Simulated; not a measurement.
# RbLaS2, r2SCAN: a self-consistent calculation at fixed positions

Program: an electronic-structure code (development build), plane waves with its own PAW datasets. The cell is a known structure type with other elements put in, at an estimated volume. It was generated, and needn't be a real material.

## Input

Lengths are in Å, energies in eV and positions fractional. Keys for the starting density, mixing and convergence are left out.

```yaml
crystal:
  lattice:
    - [2.004696, 3.472235, 0.0]
    - [-2.004696, 3.472235, 0.0]
    - [0.0, -2.31482, 7.905934]
  atoms:
    - { symbol: Rb, position: [0.0, 0.0, 0.0] }
    - { symbol: La, position: [0.5, 0.5, 0.5] }
    - { symbol: S, position: [0.22811, 0.22811, 0.68433] }
    - { symbol: S, position: [0.77189, 0.77189, 0.31567] }
kpoints:
  mp_grid: { grid: [5, 5, 3], shift: [0.5, 0.5, 0.5] }
magnetization:
  spin_polarized: false
scf:
  occupations: { method: cold, width: 0.016 }
  lower_state_search: "off"
hamiltonian:
  pseudopotentials: { kind: paw }
  xc: r2scan
basis:
  ecutwfc: 500
```

## Result

- Free energy: -11362.2824 eV per cell, -2840.5706 eV per atom (its zero depends on the PAW datasets)
- Energy extrapolated to zero smearing: -11362.2824 eV per cell
- Valence electrons: 32
- k-points at the start of the run: 24
- Spin: not polarised

Electrons near each atom are the smooth valence density's integral over a sphere (radii in Å: Rb 1.40, La 1.40, S 1.32). The spheres may overlap, only waves up to 11 Å⁻¹ are summed, and the values aren't ionic charges.

| Atom | Electrons |
|---|---|
| Rb 1 | 7.47 |
| La 2 | 8.34 |
| S 3 | 5.50 |
| S 4 | 5.50 |

Long-wave Fourier components of the smooth valence density, as its integral over the cell times exp(-iG·r), in electrons:

| h k l | d, Å | Re | Im |
|---|---|---|---|
| 0 0 1 | 7.906 | -5.88 | 0.00 |
| 0 0 2 | 3.953 | 5.96 | 0.00 |
| 0 1 0 | 3.436 | 0.91 | 0.00 |
| 1 0 0 | 3.436 | 0.91 | 0.00 |
| 1 1 -1 | 3.436 | 0.91 | 0.00 |
| 0 1 -1 | 3.332 | 3.30 | 0.00 |
| 1 0 -1 | 3.332 | 3.30 | 0.00 |
| 1 1 0 | 3.332 | 3.30 | 0.00 |
| 0 1 1 | 2.996 | 12.9 | 0.00 |
| 1 0 1 | 2.996 | 12.9 | 0.00 |
| 1 1 -2 | 2.996 | 12.9 | 0.00 |
| 1 1 1 | 2.802 | 3.25 | 0.00 |
| 0 1 -2 | 2.802 | 3.25 | 0.00 |
| 1 0 -2 | 2.802 | 3.25 | 0.00 |

This state isn't known to be the ground state.
